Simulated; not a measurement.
# P8Pt7PdSr4, PBEsol: a self-consistent calculation at fixed positions

Program: an electronic-structure code (development build), plane waves with its own PAW datasets. The cell is a crystal's, with a point defect. It was generated, and needn't be a real material.

## Input

Lengths are in Å, energies in eV and positions fractional. Keys for the starting density, mixing and convergence are left out.

```yaml
crystal:
  lattice:
    - [-2.070863, 6.374171, 4.934477]
    - [6.378592, -2.120983, 5.002017]
    - [2.09693, 2.147049, -4.952329]
  atoms:
    - { symbol: P, position: [0.176927, 0.184892, 0.607733] }
    - { symbol: P, position: [0.199079, 0.698647, 0.125625] }
    - { symbol: P, position: [0.649858, 0.19167, 0.091252] }
    - { symbol: P, position: [0.682453, 0.708431, 0.573116] }
    - { symbol: P, position: [0.32, 0.326389, 0.38323] }
    - { symbol: P, position: [0.318136, 0.785474, 0.915778] }
    - { symbol: P, position: [0.84268, 0.294983, 0.87162] }
    - { symbol: P, position: [0.844218, 0.812968, 0.393524] }
    - { symbol: Pt, position: [0.382621, 0.1213, 0.971296] }
    - { symbol: Pt, position: [0.38272, 0.634898, 0.520476] }
    - { symbol: Pd, position: [0.870817, 0.127575, 0.520139] }
    - { symbol: Pt, position: [0.900065, 0.668026, 0.055057] }
    - { symbol: Pt, position: [0.119465, 0.350144, 0.009438] }
    - { symbol: Pt, position: [0.144028, 0.884489, 0.484275] }
    - { symbol: Pt, position: [0.643912, 0.383494, 0.505994] }
    - { symbol: Pt, position: [0.64241, 0.853499, 0.952252] }
    - { symbol: Sr, position: [0.005152, 0.007826, 0.01521] }
    - { symbol: Sr, position: [0.013745, 0.501384, 0.500013] }
    - { symbol: Sr, position: [0.495615, 0.990675, 0.437695] }
    - { symbol: Sr, position: [0.491866, 0.499348, 0.035641] }
kpoints:
  mp_grid: { grid: [3, 3, 4], shift: [0.5, 0.5, 0.5] }
magnetization:
  spin_polarized: false
scf:
  occupations: { method: fermi_dirac }
  lower_state_search: "off"
hamiltonian:
  pseudopotentials: { kind: paw }
  xc: pbesol
total_charge: 1
basis:
  ecutwfc: 420
```

## Result

- Free energy: -113509.8128 eV per cell, -5675.4906 eV per atom (its zero depends on the PAW datasets)
- Energy extrapolated to zero smearing: -113509.6571 eV per cell
- Valence electrons: 223
- k-points at the start of the run: 18
- Spin: not polarised

Electrons near each atom are the smooth valence density's integral over a sphere (radii in Å: P 1.39, Pt 1.40, Pd 1.40, Sr 1.40). The spheres may overlap, only waves up to 11 Å⁻¹ are summed, and the values aren't ionic charges.

| Atom | Electrons |
|---|---|
| P 1 | 4.80 |
| P 2 | 5.12 |
| P 3 | 4.97 |
| P 4 | 4.92 |
| P 5 | 4.72 |
| P 6 | 4.87 |
| P 7 | 5.13 |
| P 8 | 5.21 |
| Pt 9 | 17.24 |
| Pt 10 | 17.15 |
| Pd 11 | 17.60 |
| Pt 12 | 17.25 |
| Pt 13 | 17.31 |
| Pt 14 | 17.24 |
| Pt 15 | 17.00 |
| Pt 16 | 17.09 |
| Sr 17 | 8.16 |
| Sr 18 | 8.10 |
| Sr 19 | 8.16 |
| Sr 20 | 8.16 |

Long-wave Fourier components of the smooth valence density, as its integral over the cell times exp(-iG·r), in electrons:

| h k l | d, Å | Re | Im |
|---|---|---|---|
| 0 1 0 | 7.827 | 5.05 | 3.73 |
| 1 0 0 | 7.817 | 2.18 | -1.64 |
| 1 -1 0 | 5.990 | 3.76 | 2.41 |
| 0 1 -1 | 5.235 | -1.54 | -4.97 |
| 1 0 -1 | 5.185 | 3.79 | 3.44 |
| 1 1 0 | 5.163 | 2.25 | -2.47 |
| 0 0 1 | 5.139 | -1.84 | -1.92 |
| 1 1 -1 | 4.960 | -85.9 | 7.48 |
| 1 -1 1 | 3.921 | 3.40 | -0.31 |
| 0 2 0 | 3.913 | -5.24 | 0.26 |
| 2 0 0 | 3.909 | 9.90 | 1.14 |
| 1 -1 -1 | 3.881 | 25.4 | -0.45 |
| 0 2 -1 | 3.842 | -15.1 | 2.62 |
| 2 0 -1 | 3.800 | 8.90 | 5.00 |

This state isn't known to be the ground state.
